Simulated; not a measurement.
# Ba2Mn2Mg2F2, PBE +U: a self-consistent calculation at fixed positions

Program: an electronic-structure code (development build), plane waves with its own PAW datasets. The cell is a known structure type with other elements put in, at an estimated volume. It was generated, and needn't be a real material.

## Input

Lengths are in Å, energies in eV and positions fractional. Keys for the starting density, mixing and convergence are left out.

```yaml
crystal:
  lattice:
    - [4.212282, 0.0, 0.0]
    - [0.0, 4.212282, 0.0]
    - [0.0, 0.0, 8.959563]
  atoms:
    - { symbol: Ba, position: [0.25, 0.25, 0.35865] }
    - { symbol: Ba, position: [0.75, 0.75, 0.64135] }
    - { symbol: Mn, position: [0.25, 0.75, 0.0], spin: 4.5, spin_axis: [0.0, 0.0, 1.0] }
    - { symbol: Mn, position: [0.75, 0.25, 0.0], spin: -4.5, spin_axis: [0.0, 0.0, 1.0] }
    - { symbol: Mg, position: [0.25, 0.25, 0.81486] }
    - { symbol: Mg, position: [0.75, 0.75, 0.18514] }
    - { symbol: F, position: [0.25, 0.75, 0.5] }
    - { symbol: F, position: [0.75, 0.25, 0.5] }
kpoints:
  mp_grid: { grid: [4, 4, 2], shift: [0.5, 0.5, 0.5] }
magnetization:
  noncollinear: true
  spin_orbit: false
scf:
  occupations: { method: fermi_dirac, width: 0.014 }
hamiltonian:
  pseudopotentials: { kind: paw }
  xc: pbe
  hubbard:
    projectors: all-electron-ortho-atomic
    sites: [{ species: Mn, l: d, u_eff: 1.25 }]
basis:
  ecutwfc: 420
```

## Result

- Free energy: -25161.2385 eV per cell, -3145.1548 eV per atom (its zero depends on the PAW datasets)
- Energy extrapolated to zero smearing: -25161.2372 eV per cell
- Valence electrons: 84
- k-points at the start of the run: 6
- Spin: spinor wavefunctions
- Total spin moment of the cell: about (0.0, 0.0, 0.0) μB

Electrons near each atom are the smooth valence density's integral over a sphere (radii in Å: Ba 1.40, Mn 1.40, Mg 1.40, F 0.96). The spheres may overlap, only waves up to 11 Å⁻¹ are summed, and the values aren't ionic charges. The spin moments are the program's own, under a smooth weight round each atom that overlaps its neighbours', so an atom can show some of a neighbour's spin and they needn't add up to the total.

| Atom | Electrons | Spin moment (x, y, z), μB |
|---|---|---|
| Ba 1 | 7.51 | 0.00, 0.00, 0.00 |
| Ba 2 | 7.51 | 0.00, 0.00, 0.00 |
| Mn 3 | 14.10 | 0.00, 0.00, 3.58 |
| Mn 4 | 14.10 | 0.00, 0.00, -3.58 |
| Mg 5 | 9.16 | 0.00, 0.00, 0.00 |
| Mg 6 | 9.16 | 0.00, 0.00, 0.00 |
| F 7 | 6.76 | 0.00, 0.00, -0.01 |
| F 8 | 6.76 | 0.00, 0.00, 0.01 |

Eigenvalues of the Hubbard occupation matrices (spin and orbital together):

- Mn 3 3d: 0.07 0.07 0.09 0.13 0.48 0.96 0.97 0.97 0.98 0.98
- Mn 4 3d: 0.07 0.07 0.09 0.13 0.48 0.96 0.97 0.97 0.98 0.98

Long-wave Fourier components of the smooth valence density, as its integral over the cell times exp(-iG·r), in electrons:

| h k l | d, Å | Re | Im |
|---|---|---|---|
| 0 0 1 | 8.960 | 11.6 | 0.00 |
| 0 0 2 | 4.480 | 23.7 | 0.00 |
| 0 1 1 | 3.812 | 6.64 | 0.00 |
| 0 1 -1 | 3.812 | -6.64 | 0.00 |
| 1 0 1 | 3.812 | 6.64 | 0.00 |
| 1 0 -1 | 3.812 | -6.64 | 0.00 |
| 0 1 2 | 3.069 | 17.5 | 0.00 |
| 0 1 -2 | 3.069 | -17.5 | 0.00 |
| 1 0 2 | 3.069 | 17.5 | 0.00 |
| 1 0 -2 | 3.069 | -17.5 | 0.00 |
| 0 0 3 | 2.986 | 2.11 | 0.00 |
| 1 1 0 | 2.978 | 10.6 | 0.00 |
| 1 -1 0 | 2.978 | -10.6 | 0.00 |
| 1 1 1 | 2.826 | 7.65 | 0.00 |

A later search on this cell and these settings reached a state 1.5 meV per atom lower, so the state above isn't the ground state.
